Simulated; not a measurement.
# Ag2Zr6, a composed functional: a self-consistent calculation at fixed positions

Program: an electronic-structure code (development build), plane waves with its own PAW datasets. The cell is strained, with displaced atoms. It was generated, and needn't be a real material.

## Input

Lengths are in Å, energies in eV and positions fractional. Keys for the starting density, mixing and convergence are left out.

```yaml
crystal:
  lattice:
    - [4.692429, 0.110809, 0.104086]
    - [0.110809, 4.776996, -0.01532]
    - [0.181729, -0.026748, 8.16385]
  atoms:
    - { symbol: Ag, position: [0.97427, 0.995099, 0.008785] }
    - { symbol: Ag, position: [0.974812, 0.002824, 0.504969] }
    - { symbol: Zr, position: [0.526004, 0.504292, 0.997143] }
    - { symbol: Zr, position: [0.481673, 0.507114, 0.491226] }
    - { symbol: Zr, position: [0.975526, 0.508639, 0.254158] }
    - { symbol: Zr, position: [0.995586, 0.502413, 0.746261] }
    - { symbol: Zr, position: [0.529408, 0.995626, 0.252115] }
    - { symbol: Zr, position: [0.484821, 0.013543, 0.751157] }
kpoints:
  mp_grid: { grid: [4, 4, 3], shift: [0.5, 0.5, 0.0] }
magnetization:
  spin_polarized: false
scf:
  occupations: { method: fermi_dirac }
  lower_state_search: "off"
hamiltonian:
  pseudopotentials: { kind: paw }
  xc: { exchange: slater, correlation: none }
basis:
  ecutwfc: 420
```

## Result

- Free energy: -38535.0474 eV per cell, -4816.8809 eV per atom (its zero depends on the PAW datasets)
- Energy extrapolated to zero smearing: -38534.8466 eV per cell
- Valence electrons: 110
- k-points at the start of the run: 24
- Spin: not polarised

Electrons near each atom are the smooth valence density's integral over a sphere (radii in Å: Ag 1.40, Zr 1.40). The spheres may overlap, only waves up to 11 Å⁻¹ are summed, and the values aren't ionic charges.

| Atom | Electrons |
|---|---|
| Ag 1 | 18.12 |
| Ag 2 | 18.11 |
| Zr 3 | 10.04 |
| Zr 4 | 10.07 |
| Zr 5 | 10.00 |
| Zr 6 | 9.97 |
| Zr 7 | 9.99 |
| Zr 8 | 9.93 |

Long-wave Fourier components of the smooth valence density, as its integral over the cell times exp(-iG·r), in electrons:

| h k l | d, Å | Re | Im |
|---|---|---|---|
| 0 0 1 | 8.158 | -0.60 | -0.83 |
| 0 1 0 | 4.773 | 14.3 | 0.95 |
| 1 0 0 | 4.685 | 14.2 | 7.88 |
| 1 0 1 | 4.143 | 2.92 | 2.17 |
| 0 1 -1 | 4.134 | -0.96 | 0.68 |
| 0 1 1 | 4.105 | 1.59 | 0.46 |
| 0 0 2 | 4.079 | 14.2 | -1.06 |
| 1 0 -1 | 3.987 | -3.46 | 2.24 |
| 1 1 0 | 3.425 | 13.7 | 3.96 |
| 1 -1 0 | 3.268 | 13.9 | 2.82 |
| 1 1 1 | 3.189 | 0.73 | -1.62 |
| 1 0 2 | 3.147 | 13.7 | -0.61 |
| 1 1 -1 | 3.128 | -0.47 | -0.33 |
| 0 1 -2 | 3.113 | 13.6 | 3.45 |

This state isn't known to be the ground state.
